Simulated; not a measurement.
# O8Ta2In2, r2SCAN: a self-consistent calculation at fixed positions

Program: an electronic-structure code (development build), plane waves with its own PAW datasets. The cell is a slab in vacuum. It was generated, and needn't be a real material.

## Input

Lengths are in Å, energies in eV and positions fractional. Keys for the starting density, mixing and convergence are left out.

```yaml
crystal:
  lattice:
    - [5.797749, 0.0, 0.0]
    - [0.123136, 7.03786, 0.0]
    - [0.0, 0.0, 13.30797]
  atoms:
    - { symbol: O, position: [0.113098, 0.413909, 0.090394] }
    - { symbol: O, position: [0.112894, 0.812199, 0.050714] }
    - { symbol: O, position: [0.878977, 0.089822, 0.179571] }
    - { symbol: O, position: [0.871963, 0.696549, 0.214603] }
    - { symbol: O, position: [0.421365, 0.638549, 0.217982] }
    - { symbol: O, position: [0.378039, 0.119215, 0.177526] }
    - { symbol: O, position: [0.582844, 0.861715, 0.037618] }
    - { symbol: O, position: [0.607761, 0.413258, 0.078997] }
    - { symbol: Ta, position: [0.71901, 0.145998, 0.068428] }
    - { symbol: Ta, position: [0.34895, 0.380857, 0.193621] }
    - { symbol: In, position: [0.19406, 0.860166, 0.193992] }
    - { symbol: In, position: [0.782201, 0.622733, 0.051775] }
kpoints:
  mp_grid: { grid: [3, 3, 1], shift: [0.5, 0.5, 0.0] }
magnetization:
  spin_polarized: false
scf:
  occupations: { method: fermi_dirac }
  lower_state_search: "off"
hamiltonian:
  pseudopotentials: { kind: paw }
  xc: r2scan
basis:
  ecutwfc: 500
```

## Result

- Free energy: -35653.6957 eV per cell, -2971.1413 eV per atom (its zero depends on the PAW datasets)
- Energy extrapolated to zero smearing: -35653.5983 eV per cell
- Valence electrons: 100
- k-points at the start of the run: 5
- Spin: not polarised

Electrons near each atom are the smooth valence density's integral over a sphere (radii in Å: O 0.95, Ta 1.40, In 1.40). The spheres may overlap, only waves up to 11 Å⁻¹ are summed, and the values aren't ionic charges.

| Atom | Electrons |
|---|---|
| O 1 | 5.59 |
| O 2 | 5.53 |
| O 3 | 5.70 |
| O 4 | 5.47 |
| O 5 | 5.73 |
| O 6 | 5.77 |
| O 7 | 5.58 |
| O 8 | 5.88 |
| Ta 9 | 11.37 |
| Ta 10 | 11.65 |
| In 11 | 11.59 |
| In 12 | 11.75 |

Long-wave Fourier components of the smooth valence density, as its integral over the cell times exp(-iG·r), in electrons:

| h k l | d, Å | Re | Im |
|---|---|---|---|
| 0 0 1 | 13.308 | 61.1 | -64.1 |
| 0 1 0 | 7.038 | -2.61 | 7.81 |
| 0 0 2 | 6.654 | -3.11 | -59.2 |
| 0 1 1 | 6.221 | 1.71 | 4.88 |
| 0 1 -1 | 6.221 | -5.22 | 2.22 |
| 1 0 0 | 5.797 | -3.62 | 2.48 |
| 1 0 1 | 5.315 | -9.97 | 13.9 |
| 1 0 -1 | 5.315 | 6.94 | 8.81 |
| 0 1 2 | 4.835 | -3.82 | 1.50 |
| 0 1 -2 | 4.835 | 0.34 | -0.83 |
| 1 1 0 | 4.513 | 5.51 | 9.05 |
| 1 -1 0 | 4.436 | 3.06 | -10.0 |
| 0 0 3 | 4.436 | -18.3 | -15.0 |
| 1 0 2 | 4.371 | 2.29 | 24.7 |

This state isn't known to be the ground state.
